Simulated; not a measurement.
# Au2Rb2Te2, a composed functional: a self-consistent calculation at fixed positions

Program: an electronic-structure code (development build), plane waves with its own PAW datasets. The cell is a known structure type with other elements put in, at an estimated volume. It was generated, and needn't be a real material.

## Input

Lengths are in Å, energies in eV and positions fractional. Keys for the starting density, mixing and convergence are left out.

```yaml
crystal:
  lattice:
    - [2.402834, 4.161826, 0.0]
    - [-2.402834, 4.161826, 0.0]
    - [0.0, 0.0, 10.078869]
  atoms:
    - { symbol: Au, position: [0.3333, 0.3334, 0.25] }
    - { symbol: Au, position: [0.6666, 0.6667, 0.75] }
    - { symbol: Rb, position: [0.0, 0.0, 0.0] }
    - { symbol: Rb, position: [0.0, 0.0, 0.5] }
    - { symbol: Te, position: [0.3333, 0.3334, 0.75] }
    - { symbol: Te, position: [0.6666, 0.6667, 0.25] }
kpoints:
  mp_grid: { grid: [4, 4, 2], shift: [0.0, 0.0, 0.5] }
magnetization:
  spin_polarized: false
scf:
  occupations: { method: fermi_dirac }
  lower_state_search: "off"
hamiltonian:
  pseudopotentials: { kind: paw }
  xc:
    exchange: { pbe: { weight: 1.0, kappa: 0.732, mu: 0.2466 } }
    correlation: lyp
basis:
  ecutwfc: 420
```

## Result

- Free energy: -46909.9114 eV per cell, -7818.3186 eV per atom (its zero depends on the PAW datasets)
- Energy extrapolated to zero smearing: -46909.8950 eV per cell
- Valence electrons: 88
- k-points at the start of the run: 7
- Spin: not polarised

Electrons near each atom are the smooth valence density's integral over a sphere (radii in Å: Au 1.40, Rb 1.40, Te 1.40). The spheres may overlap, only waves up to 11 Å⁻¹ are summed, and the values aren't ionic charges.

| Atom | Electrons |
|---|---|
| Au 1 | 17.83 |
| Au 2 | 17.83 |
| Rb 3 | 7.46 |
| Rb 4 | 7.46 |
| Te 5 | 14.16 |
| Te 6 | 14.16 |

Long-wave Fourier components of the smooth valence density, as the integral over the cell of the density times exp(-iG·r), in electrons:

| h k l | d, Å | Re | Im |
|---|---|---|---|
| 0 0 2 | 5.039 | -44.6 | 0.00 |
| 0 1 0 | 4.162 | -15.0 | 0.01 |
| 1 0 0 | 4.162 | -15.0 | -0.01 |
| 1 1 0 | 4.162 | -15.0 | 0.00 |
| 0 1 1 | 3.847 | -4.67 | 0.00 |
| 0 1 -1 | 3.847 | 4.67 | 0.00 |
| 1 0 1 | 3.847 | -4.67 | 0.00 |
| 1 0 -1 | 3.847 | 4.67 | 0.00 |
| 1 1 1 | 3.847 | 4.67 | 0.00 |
| 1 1 -1 | 3.847 | -4.67 | 0.00 |
| 0 1 2 | 3.209 | 31.4 | -0.01 |
| 0 1 -2 | 3.209 | 31.4 | -0.01 |
| 1 0 2 | 3.209 | 31.4 | 0.01 |
| 1 0 -2 | 3.209 | 31.4 | 0.01 |

This state isn't known to be the ground state.
